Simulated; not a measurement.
# CH2F2, PBE: a self-consistent calculation at fixed positions

Program: an electronic-structure code (development build), plane waves with its own PAW datasets. The system is an isolated atom, molecule or cluster in a periodic box.

## Input

Lengths are in Å, energies in eV and positions fractional. Keys for the starting density, mixing and convergence are left out.

```yaml
crystal:
  lattice:
    - [11.234446, 0.0, 0.0]
    - [0.0, 11.009155, 0.0]
    - [0.0, 0.0, 11.044854]
  atoms:
    - { symbol: C, position: [0.482276795, 0.510738668, 0.547758751] }
    - { symbol: H, position: [0.442828102, 0.422033347, 0.579330765] }
    - { symbol: F, position: [0.586429956, 0.53844006, 0.571866832] }
    - { symbol: F, position: [0.479164136, 0.493899377, 0.420669235] }
    - { symbol: H, position: [0.413570044, 0.577966653, 0.573202612] }
kpoints:
  mp_grid: { grid: [1, 1, 1], shift: [0.0, 0.0, 0.0] }
magnetization:
  spin_polarized: false
scf:
  occupations: { method: fermi_dirac }
  lower_state_search: "off"
hamiltonian:
  pseudopotentials: { kind: paw }
  xc: pbe
basis:
  ecutwfc: 420
```

## Result

- Free energy: -1898.2315 eV per cell, -379.6463 eV per atom (its zero depends on the PAW datasets)
- Energy extrapolated to zero smearing: -1898.2315 eV per cell
- Valence electrons: 20
- k-points at the start of the run: 1
- Spin: not polarised

Electrons near each atom are the smooth valence density's integral over a sphere (radii in Å: C 1.06, H 0.66, F 0.96). The spheres may overlap, only waves up to 11 Å⁻¹ are summed, and the values aren't ionic charges.

| Atom | Electrons |
|---|---|
| C 1 | 5.54 |
| H 2 | 0.85 |
| F 3 | 6.98 |
| F 4 | 6.79 |
| H 5 | 0.88 |

Long-wave Fourier components of the smooth valence density, as its integral over the cell times exp(-iG·r), in electrons:

| h k l | d, Å | Re | Im |
|---|---|---|---|
| 1 0 0 | 11.234 | -18.2 | 1.47 |
| 0 0 1 | 11.045 | -17.5 | 1.56 |
| 0 1 0 | 11.009 | -19.0 | 1.63 |
| 1 0 1 | 7.876 | 14.4 | -2.33 |
| 1 0 -1 | 7.876 | 17.5 | -0.29 |
| 1 1 0 | 7.863 | 16.6 | -2.76 |
| 1 -1 0 | 7.863 | 18.1 | -0.11 |
| 0 1 1 | 7.797 | 15.8 | -2.78 |
| 0 1 -1 | 7.797 | 17.6 | -0.13 |
| 1 1 1 | 6.406 | -12.3 | 2.97 |
| 1 1 -1 | 6.406 | -16.8 | 1.96 |
| 1 -1 1 | 6.406 | -15.2 | 1.23 |
| 1 -1 -1 | 6.406 | -16.6 | -1.04 |
| 2 0 0 | 5.617 | 13.6 | -2.03 |

This state isn't known to be the ground state.
